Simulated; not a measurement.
# H4O8SI, r2SCAN: a self-consistent calculation at fixed positions

Program: an electronic-structure code (development build), plane waves with its own PAW datasets. The cell is a crystal's, with a point defect. It was generated, and needn't be a real material.

## Input

Lengths are in Å, energies in eV and positions fractional. Keys for the starting density, mixing and convergence are left out.

```yaml
crystal:
  lattice:
    - [4.245767, 2.488837, -0.054238]
    - [4.212593, -2.432255, 0.069288]
    - [-1.030294, -2.258497, -8.301291]
  atoms:
    - { symbol: H, position: [0.833899, 0.498676, 0.624335] }
    - { symbol: H, position: [0.339326, 0.808187, 0.87887] }
    - { symbol: H, position: [0.163343, 0.506143, 0.39509] }
    - { symbol: H, position: [0.61774, 0.216332, 0.13906] }
    - { symbol: O, position: [0.794528, 0.212135, 0.674692] }
    - { symbol: O, position: [0.575535, 0.903602, 0.831944] }
    - { symbol: O, position: [0.251329, 0.757499, 0.327013] }
    - { symbol: O, position: [0.418173, 0.079121, 0.164889] }
    - { symbol: O, position: [0.881133, 0.699878, 0.616821] }
    - { symbol: O, position: [0.161776, 0.737239, 0.872601] }
    - { symbol: O, position: [0.100398, 0.294641, 0.3711] }
    - { symbol: O, position: [0.820211, 0.27152, 0.120793] }
    - { symbol: S, position: [0.771026, 0.965231, 0.741759] }
    - { symbol: I, position: [0.222982, 0.048932, 0.257952] }
kpoints:
  mp_grid: { grid: [4, 4, 2], shift: [0.0, 0.0, 0.0] }
magnetization:
  spin_polarized: false
scf:
  occupations: { method: cold, width: 0.0253 }
  lower_state_search: "off"
hamiltonian:
  pseudopotentials: { kind: paw }
  xc: r2scan
basis:
  ecutwfc: 500
```

## Result

- Free energy: -13018.9172 eV per cell, -929.9227 eV per atom (its zero depends on the PAW datasets)
- Energy extrapolated to zero smearing: -13018.9170 eV per cell
- Valence electrons: 75
- k-points at the start of the run: 20
- Spin: not polarised

Electrons near each atom are the smooth valence density's integral over a sphere (radii in Å: H 0.66, O 0.95, S 1.32, I 1.40). The spheres may overlap, only waves up to 11 Å⁻¹ are summed, and the values aren't ionic charges.

| Atom | Electrons |
|---|---|
| H 1 | 0.73 |
| H 2 | 0.80 |
| H 3 | 0.56 |
| H 4 | 0.64 |
| O 5 | 6.02 |
| O 6 | 5.84 |
| O 7 | 6.38 |
| O 8 | 6.45 |
| O 9 | 5.84 |
| O 10 | 5.79 |
| O 11 | 6.25 |
| O 12 | 5.86 |
| S 13 | 8.77 |
| I 14 | 20.70 |

Long-wave Fourier components of the smooth valence density, as its integral over the cell times exp(-iG·r), in electrons:

| h k l | d, Å | Re | Im |
|---|---|---|---|
| 0 0 1 | 8.353 | -0.61 | -10.3 |
| 1 1 0 | 4.197 | -1.88 | -10.3 |
| 0 1 0 | 4.184 | 20.2 | -2.29 |
| 0 0 2 | 4.177 | -26.1 | 0.89 |
| 1 0 -1 | 4.164 | 18.2 | 0.49 |
| 1 0 0 | 4.126 | 7.54 | -8.38 |
| 0 1 1 | 3.982 | -9.35 | -7.60 |
| 1 1 -1 | 3.950 | 24.4 | -0.61 |
| 1 1 1 | 3.578 | -16.8 | 1.89 |
| 0 1 -1 | 3.539 | 19.1 | 6.86 |
| 1 0 -2 | 3.424 | -19.7 | 8.61 |
| 1 0 1 | 3.362 | -31.2 | -0.03 |
| 0 1 2 | 3.200 | -29.7 | 2.83 |
| 1 1 -2 | 3.161 | -0.94 | 8.08 |

This state isn't known to be the ground state.
